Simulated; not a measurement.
# O2Cs2Cu2, r2SCAN +U: a self-consistent calculation at fixed positions

Program: an electronic-structure code (development build), plane waves with its own PAW datasets. The cell matches entry 1536681 of the Crystallography Open Database, at 0.976 times its volume per atom.

## Input

Lengths are in Å, energies in eV and positions fractional. Keys for the starting density, mixing and convergence are left out.

```yaml
crystal:
  lattice:
    - [-5.04459709, 0.0, 0.0]
    - [0.0, -5.07732845, 2.9254894]
    - [0.0, 5.07732845, 2.9254894]
  atoms:
    - { symbol: O, position: [0.75, 0.1337, 0.8679] }
    - { symbol: O, position: [0.25, 0.8679, 0.1337] }
    - { symbol: Cs, position: [0.75, 0.6725, 0.3275] }
    - { symbol: Cs, position: [0.25, 0.3275, 0.6725] }
    - { symbol: Cu, position: [0.0, 0.0062, 0.0062] }
    - { symbol: Cu, position: [0.5, 0.0062, 0.0062] }
kpoints:
  mp_grid: { grid: [4, 4, 4], shift: [0.0, 0.5, 0.5] }
magnetization:
  spin_polarized: true
scf:
  occupations: { method: cold, width: 0.1651 }
hamiltonian:
  pseudopotentials: { kind: paw }
  xc: r2scan
  hubbard:
    projectors: all-electron-ortho-atomic
    sites: [{ species: Cu, l: d, u_eff: 5.05 }]
basis:
  ecutwfc: 500
```

## Result

- Free energy: -25771.2363 eV per cell, -4295.2060 eV per atom (its zero depends on the PAW datasets)
- Energy extrapolated to zero smearing: -25771.2363 eV per cell
- Valence electrons: 68
- k-points at the start of the run: 18
- Spin: collinear, with every site's spin moment under 0.01 μB

Electrons near each atom are the smooth valence density's integral over a sphere (radii in Å: O 0.95, Cs 1.40, Cu 1.40). The spheres may overlap, only waves up to 11 Å⁻¹ are summed, and the values aren't ionic charges.

| Atom | Electrons |
|---|---|
| O 1 | 5.67 |
| O 2 | 5.67 |
| Cs 3 | 6.69 |
| Cs 4 | 6.69 |
| Cu 5 | 19.13 |
| Cu 6 | 19.13 |

Long-wave Fourier components of the smooth valence density, as the integral over the cell of the density times exp(-iG·r), in electrons:

| h k l | d, Å | Re | Im |
|---|---|---|---|
| 0 1 -1 | 5.077 | 26.4 | 0.00 |
| 0 0 1 | 5.070 | 36.4 | -1.38 |
| 0 1 0 | 5.070 | 36.4 | -1.38 |
| 1 1 -1 | 3.579 | 16.8 | 0.00 |
| 1 -1 1 | 3.579 | -16.8 | 0.00 |
| 1 0 1 | 3.576 | -0.28 | 0.03 |
| 1 0 -1 | 3.576 | 0.28 | 0.03 |
| 1 1 0 | 3.576 | 0.28 | -0.03 |
| 1 -1 0 | 3.576 | -0.28 | -0.03 |
| 0 1 -2 | 2.930 | 27.3 | 1.09 |
| 0 2 -1 | 2.930 | 27.3 | -1.09 |
| 0 1 1 | 2.925 | 43.2 | -2.34 |
| 0 2 -2 | 2.539 | 17.6 | 0.00 |
| 0 0 2 | 2.535 | 23.7 | -2.07 |

This state isn't known to be the ground state.
